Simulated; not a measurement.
# ScF3, r2SCAN: a self-consistent calculation at fixed positions

Program: an electronic-structure code (development build), plane waves with its own PAW datasets. The system is an isolated atom, molecule or cluster in a periodic box.

## Input

Lengths are in Å, energies in eV and positions fractional. Keys for the starting density, mixing and convergence are left out.

```yaml
crystal:
  lattice:
    - [11.54153, 0.0, 0.0]
    - [0.0, 12.21847, 0.0]
    - [0.0, 0.0, 11.398004]
  atoms:
    - { symbol: Sc, position: [0.559052589, 0.463975807, 0.450263237] }
    - { symbol: F, position: [0.507762909, 0.637536229, 0.521259404] }
    - { symbol: F, position: [0.3837232, 0.383084703, 0.388555128] }
    - { symbol: F, position: [0.6162768, 0.362463771, 0.611444872] }
kpoints:
  mp_grid: { grid: [1, 1, 1], shift: [0.0, 0.0, 0.0] }
magnetization:
  spin_polarized: false
scf:
  occupations: { method: cold, width: 0.0179 }
  lower_state_search: "off"
hamiltonian:
  pseudopotentials: { kind: paw }
  xc: r2scan
basis:
  ecutwfc: 500
```

## Result

- Free energy: -4569.4890 eV per cell, -1142.3723 eV per atom (its zero depends on the PAW datasets)
- Energy extrapolated to zero smearing: -4569.4890 eV per cell
- Valence electrons: 32
- k-points at the start of the run: 1
- Spin: not polarised

Electrons near each atom are the smooth valence density's integral over a sphere (radii in Å: Sc 1.40, F 0.96). The spheres may overlap, only waves up to 11 Å⁻¹ are summed, and the values aren't ionic charges.

| Atom | Electrons |
|---|---|
| Sc 1 | 8.93 |
| F 2 | 6.58 |
| F 3 | 6.58 |
| F 4 | 6.59 |

Long-wave Fourier components of the smooth valence density, as its integral over the cell times exp(-iG·r), in electrons:

| h k l | d, Å | Re | Im |
|---|---|---|---|
| 0 1 0 | 12.219 | -24.0 | -6.99 |
| 1 0 0 | 11.541 | -26.9 | 3.61 |
| 0 0 1 | 11.398 | -27.3 | -1.78 |
| 1 1 0 | 8.390 | 21.1 | 1.23 |
| 1 -1 0 | 8.390 | 19.4 | -6.94 |
| 0 1 1 | 8.335 | 19.7 | 6.76 |
| 0 1 -1 | 8.335 | 21.5 | 1.97 |
| 1 0 1 | 8.110 | 17.9 | -1.81 |
| 1 0 -1 | 8.110 | 28.5 | -4.96 |
| 1 1 1 | 6.757 | -14.0 | 2.57 |
| 1 1 -1 | 6.757 | -22.7 | -1.41 |
| 1 -1 1 | 6.757 | -14.5 | -1.22 |
| 1 -1 -1 | 6.757 | -19.3 | 11.1 |
| 0 2 0 | 6.109 | 6.13 | 10.6 |

This state isn't known to be the ground state.
